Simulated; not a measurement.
# Co4Sr2B4, PBE: a self-consistent calculation at fixed positions

Program: an electronic-structure code (development build), plane waves with its own PAW datasets. The cell is a known structure type with other elements put in, then strained and with its atoms displaced. It was generated, and needn't be a real material.

## Input

Lengths are in Å, energies in eV and positions fractional. Keys for the starting density, mixing and convergence are left out.

```yaml
crystal:
  lattice:
    - [0.000173, 4.762569, 3.034349]
    - [5.40674, 0.00047, 3.033918]
    - [0.000291, 4.762155, -3.033699]
  atoms:
    - { symbol: Co, position: [0.61233, 0.717182, 0.418208], spin: 3.0 }
    - { symbol: Co, position: [0.390624, 0.210523, 0.578488], spin: 3.0 }
    - { symbol: Co, position: [0.629501, 0.742015, 0.835995], spin: 3.0 }
    - { symbol: Co, position: [0.928949, 0.218501, 0.608021], spin: 3.0 }
    - { symbol: Sr, position: [0.99672, 0.974817, 0.99581] }
    - { symbol: Sr, position: [0.234176, 0.512325, 0.209895] }
    - { symbol: B, position: [0.354284, 0.977694, 0.293194] }
    - { symbol: B, position: [0.648181, 0.042128, 0.700969] }
    - { symbol: B, position: [0.913774, 0.480346, 0.915217] }
    - { symbol: B, position: [0.594468, 0.509644, 0.587698] }
kpoints:
  mp_grid: { grid: [4, 4, 4], shift: [0.5, 0.5, 0.5] }
magnetization:
  spin_polarized: true
scf:
  occupations: { method: fermi_dirac }
hamiltonian:
  pseudopotentials: { kind: paw }
  xc: pbe
basis:
  ecutwfc: 420
```

## Result

- Free energy: -28215.7654 eV per cell, -2821.5765 eV per atom (its zero depends on the PAW datasets)
- Energy extrapolated to zero smearing: -28215.6781 eV per cell
- Valence electrons: 100
- k-points at the start of the run: 32
- Spin: collinear, with every site's spin moment under 0.01 μB

Electrons near each atom are the smooth valence density's integral over a sphere (radii in Å: Co 1.39, Sr 1.40, B 1.15). The spheres may overlap, only waves up to 11 Å⁻¹ are summed, and the values aren't ionic charges.

| Atom | Electrons |
|---|---|
| Co 1 | 16.99 |
| Co 2 | 16.86 |
| Co 3 | 17.07 |
| Co 4 | 16.93 |
| Sr 5 | 8.08 |
| Sr 6 | 8.08 |
| B 7 | 2.71 |
| B 8 | 2.63 |
| B 9 | 2.58 |
| B 10 | 3.08 |

Long-wave Fourier components of the smooth valence density, as its integral over the cell times exp(-iG·r), in electrons:

| h k l | d, Å | Re | Im |
|---|---|---|---|
| 0 1 0 | 5.407 | 2.73 | 1.75 |
| 1 0 1 | 4.762 | -0.03 | -1.94 |
| 1 1 0 | 4.626 | -15.6 | -21.3 |
| 1 0 0 | 4.626 | -14.6 | 13.1 |
| 0 0 1 | 4.626 | -22.6 | 17.6 |
| 0 1 -1 | 4.625 | -11.1 | 11.0 |
| 1 1 1 | 3.574 | 16.8 | 4.62 |
| 1 -1 1 | 3.574 | -5.32 | 3.90 |
| 1 1 -1 | 3.034 | -1.29 | 12.3 |
| 1 2 0 | 2.947 | 21.1 | -10.6 |
| 0 1 1 | 2.947 | 9.50 | 23.3 |
| 1 -1 0 | 2.947 | 23.3 | 19.1 |
| 0 2 -1 | 2.947 | 22.2 | 35.1 |
| 2 1 1 | 2.723 | -9.49 | 11.9 |

This state isn't known to be the ground state.
